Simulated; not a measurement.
# ZnTa2, r2SCAN: a self-consistent calculation at fixed positions

Program: an electronic-structure code (development build), plane waves with its own PAW datasets. The cell is a known structure type with other elements put in, then strained and with its atoms displaced. It was generated, and needn't be a real material.

## Input

Lengths are in Å, energies in eV and positions fractional. Keys for the starting density, mixing and convergence are left out.

```yaml
crystal:
  lattice:
    - [3.478674, 0.082179, 0.029181]
    - [-1.668168, 2.907382, 0.018595]
    - [-1.666406, 1.006352, 5.368383]
  atoms:
    - { symbol: Zn, position: [0.993691, 0.003521, 0.977005] }
    - { symbol: Ta, position: [0.248507, 0.738612, 0.740871] }
    - { symbol: Ta, position: [0.759787, 0.262025, 0.250824] }
kpoints:
  mp_grid: { grid: [6, 6, 4], shift: [0.0, 0.5, 0.0] }
magnetization:
  spin_polarized: false
scf:
  occupations: { method: fermi_dirac, width: 0.0552 }
  lower_state_search: "off"
hamiltonian:
  pseudopotentials: { kind: paw }
  xc: r2scan
basis:
  ecutwfc: 500
```

## Result

- Free energy: -23210.6763 eV per cell, -7736.8921 eV per atom (its zero depends on the PAW datasets)
- Energy extrapolated to zero smearing: -23210.6670 eV per cell
- Valence electrons: 38
- k-points at the start of the run: 72
- Spin: not polarised

Electrons near each atom are the smooth valence density's integral over a sphere (radii in Å: Zn 1.40, Ta 1.40). The spheres may overlap, only waves up to 11 Å⁻¹ are summed, and the values aren't ionic charges.

| Atom | Electrons |
|---|---|
| Zn 1 | 12.59 |
| Ta 2 | 11.17 |
| Ta 3 | 11.02 |

Long-wave Fourier components of the smooth valence density, as its integral over the cell times exp(-iG·r), in electrons:

| h k l | d, Å | Re | Im |
|---|---|---|---|
| 0 0 1 | 5.370 | 9.88 | 1.52 |
| 1 0 0 | 3.018 | 8.95 | 0.30 |
| 0 1 0 | 2.886 | 7.31 | -0.16 |
| 1 -1 -1 | 2.884 | 9.06 | -0.70 |
| 1 0 -1 | 2.834 | -3.95 | -0.22 |
| 0 1 1 | 2.787 | -3.71 | 0.70 |
| 1 -1 0 | 2.759 | -3.59 | 0.77 |
| 0 0 2 | 2.685 | -3.58 | 1.69 |
| 1 0 1 | 2.467 | 17.2 | 1.38 |
| 1 -1 -2 | 2.368 | 16.2 | -2.34 |
| 0 1 -1 | 2.352 | 16.2 | -1.46 |
| 0 1 2 | 2.199 | 7.54 | 1.85 |
| 1 0 -2 | 2.189 | 6.66 | -1.68 |
| 1 -1 1 | 2.172 | 6.43 | 1.39 |

This state isn't known to be the ground state.
